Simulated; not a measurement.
# Li2Ba4O12Os2, r2SCAN: a self-consistent calculation at fixed positions

Program: an electronic-structure code (development build), plane waves with its own PAW datasets. The cell is a crystal's, with a point defect. It was generated, and needn't be a real material.

## Input

Lengths are in Å, energies in eV and positions fractional. Keys for the starting density, mixing and convergence are left out.

```yaml
crystal:
  lattice:
    - [-3.954565, 7.964075, 3.925457]
    - [3.921608, -0.026314, 3.945127]
    - [3.987756, 4.044864, -0.092461]
  atoms:
    - { symbol: Li, position: [0.242298, 0.758241, 0.510744] }
    - { symbol: Li, position: [0.719444, 0.259859, 0.505085] }
    - { symbol: Ba, position: [0.125195, 0.394458, 0.252508] }
    - { symbol: Ba, position: [0.630407, 0.841126, 0.262529] }
    - { symbol: Ba, position: [0.385649, 0.110038, 0.757434] }
    - { symbol: Ba, position: [0.868069, 0.63347, 0.757036] }
    - { symbol: O, position: [0.984988, 0.995493, 0.014198] }
    - { symbol: Os, position: [0.503556, 0.501116, 0.018481] }
    - { symbol: O, position: [0.386524, 0.625932, 0.216494] }
    - { symbol: O, position: [0.880933, 0.07306, 0.258332] }
    - { symbol: O, position: [0.108255, 0.877919, 0.22559] }
    - { symbol: O, position: [0.607735, 0.433386, 0.208248] }
    - { symbol: O, position: [0.131059, 0.894106, 0.752296] }
    - { symbol: O, position: [0.619504, 0.361531, 0.755763] }
    - { symbol: O, position: [0.386666, 0.612058, 0.764184] }
    - { symbol: O, position: [0.879521, 0.098166, 0.773144] }
    - { symbol: Os, position: [0.097687, 0.336679, 0.778908] }
    - { symbol: O, position: [0.601895, 0.833999, 0.765035] }
    - { symbol: O, position: [0.377241, 0.14698, 0.233229] }
    - { symbol: O, position: [0.891991, 0.651593, 0.236978] }
kpoints:
  mp_grid: { grid: [2, 4, 4], shift: [0.0, 0.5, 0.5] }
magnetization:
  spin_polarized: false
scf:
  occupations: { method: methfessel_paxton, width: 0.0247 }
  lower_state_search: "off"
hamiltonian:
  pseudopotentials: { kind: paw }
  xc: r2scan
basis:
  ecutwfc: 500
```

## Result

- Free energy: -53874.7439 eV per cell, -2693.7372 eV per atom (its zero depends on the PAW datasets)
- Energy extrapolated to zero smearing: -53874.7436 eV per cell
- Valence electrons: 150
- k-points at the start of the run: 16
- Spin: not polarised

Electrons near each atom are the smooth valence density's integral over a sphere (radii in Å: Li 1.40, Ba 1.40, O 0.95, Os 1.40). The spheres may overlap, only waves up to 11 Å⁻¹ are summed, and the values aren't ionic charges.

| Atom | Electrons |
|---|---|
| Li 1 | 3.49 |
| Li 2 | 3.39 |
| Ba 3 | 7.52 |
| Ba 4 | 7.45 |
| Ba 5 | 7.47 |
| Ba 6 | 7.49 |
| O 7 | 5.54 |
| Os 8 | 17.30 |
| O 9 | 5.85 |
| O 10 | 5.51 |
| O 11 | 5.49 |
| O 12 | 6.09 |
| O 13 | 5.51 |
| O 14 | 5.71 |
| O 15 | 5.71 |
| O 16 | 5.50 |
| Os 17 | 15.12 |
| O 18 | 5.88 |
| O 19 | 5.70 |
| O 20 | 5.52 |

Long-wave Fourier components of the smooth valence density, as the integral over the cell of the density times exp(-iG·r), in electrons:

| h k l | d, Å | Re | Im |
|---|---|---|---|
| 1 0 0 | 9.160 | -2.48 | -3.85 |
| 1 0 1 | 4.897 | -3.08 | 4.27 |
| 0 1 0 | 4.808 | -10.7 | -1.01 |
| 0 1 1 | 4.765 | 0.58 | -0.94 |
| 0 0 1 | 4.697 | 20.7 | 5.80 |
| 1 -1 0 | 4.594 | 22.6 | 6.12 |
| 2 0 0 | 4.580 | 23.7 | -6.63 |
| 1 1 1 | 4.554 | 21.8 | -7.43 |
| 2 0 1 | 4.019 | 26.6 | 1.13 |
| 1 1 0 | 3.985 | 14.4 | -3.54 |
| 1 -1 -1 | 3.962 | 25.9 | 6.88 |
| 1 0 -1 | 3.707 | -8.36 | -4.77 |
| 2 -1 0 | 3.643 | -2.62 | 8.95 |
| 2 1 1 | 3.622 | -3.52 | -4.47 |

This state isn't known to be the ground state.
